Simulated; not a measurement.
# TmRh2Si2, r2SCAN +U: a self-consistent calculation at fixed positions

Program: an electronic-structure code (development build), plane waves with its own PAW datasets. The cell is a known structure type with other elements put in, at an estimated volume. It was generated, and needn't be a real material.

## Input

Lengths are in Å, energies in eV and positions fractional. Keys for the starting density, mixing and convergence are left out.

```yaml
crystal:
  lattice:
    - [0.0, 3.971042, 0.0]
    - [3.971042, 0.0, 0.0]
    - [1.985521, 1.985521, -4.864502]
  atoms:
    - { symbol: Tm, position: [0.0, 0.0, 0.0] }
    - { symbol: Rh, position: [0.75, 0.25, 0.5] }
    - { symbol: Rh, position: [0.25, 0.75, 0.5] }
    - { symbol: Si, position: [0.375, 0.375, 0.25] }
    - { symbol: Si, position: [0.625, 0.625, 0.75] }
kpoints:
  mp_grid: { grid: [5, 5, 4], shift: [0.0, 0.0, 0.0] }
magnetization:
  spin_polarized: false
scf:
  occupations: { method: fermi_dirac }
hamiltonian:
  pseudopotentials: { kind: paw }
  xc: r2scan
  hubbard:
    projectors: all-electron-ortho-atomic
    sites: [{ species: Tm, l: f, u: 7.77, j: 0.6 }]
basis:
  ecutwfc: 500
```

## Result

- Free energy: -27033.9819 eV per cell, -5406.7964 eV per atom (its zero depends on the PAW datasets)
- Energy extrapolated to zero smearing: -27033.9174 eV per cell
- Valence electrons: 65
- k-points at the start of the run: 51 (the crystal's symmetry wasn't imposed)
- Spin: not polarised

Electrons near each atom are the smooth valence density's integral over a sphere (radii in Å: Tm 1.40, Rh 1.40, Si 1.40). The spheres may overlap, only waves up to 11 Å⁻¹ are summed, and the values aren't ionic charges.

| Atom | Electrons |
|---|---|
| Tm 1 | 20.82 |
| Rh 2 | 16.82 |
| Rh 3 | 16.82 |
| Si 4 | 4.16 |
| Si 5 | 4.16 |

Eigenvalues of the Hubbard occupation matrices (for one spin):

- Tm 1 4f: 0.23 1.00 1.00 1.00 1.00 1.00 1.00

Long-wave Fourier components of the smooth valence density, as its integral over the cell times exp(-iG·r), in electrons:

| h k l | d, Å | Re | Im |
|---|---|---|---|
| 0 0 1 | 4.864 | -8.89 | 0.00 |
| 0 1 0 | 3.677 | 15.0 | 0.00 |
| 0 1 1 | 3.677 | 15.0 | 0.00 |
| 1 0 0 | 3.677 | 15.0 | 0.00 |
| 1 0 1 | 3.677 | 15.0 | 0.00 |
| 1 1 1 | 2.808 | -3.43 | 0.00 |
| 1 -1 0 | 2.808 | -3.43 | 0.00 |
| 0 1 2 | 2.512 | 14.8 | 0.00 |
| 0 1 -1 | 2.512 | 14.8 | 0.00 |
| 1 0 2 | 2.512 | 14.8 | 0.00 |
| 1 0 -1 | 2.512 | 14.8 | 0.00 |
| 0 0 2 | 2.432 | 29.9 | 0.00 |
| 1 1 0 | 2.432 | 31.0 | 0.00 |
| 1 1 2 | 2.432 | 31.0 | 0.00 |

This state isn't known to be the ground state.
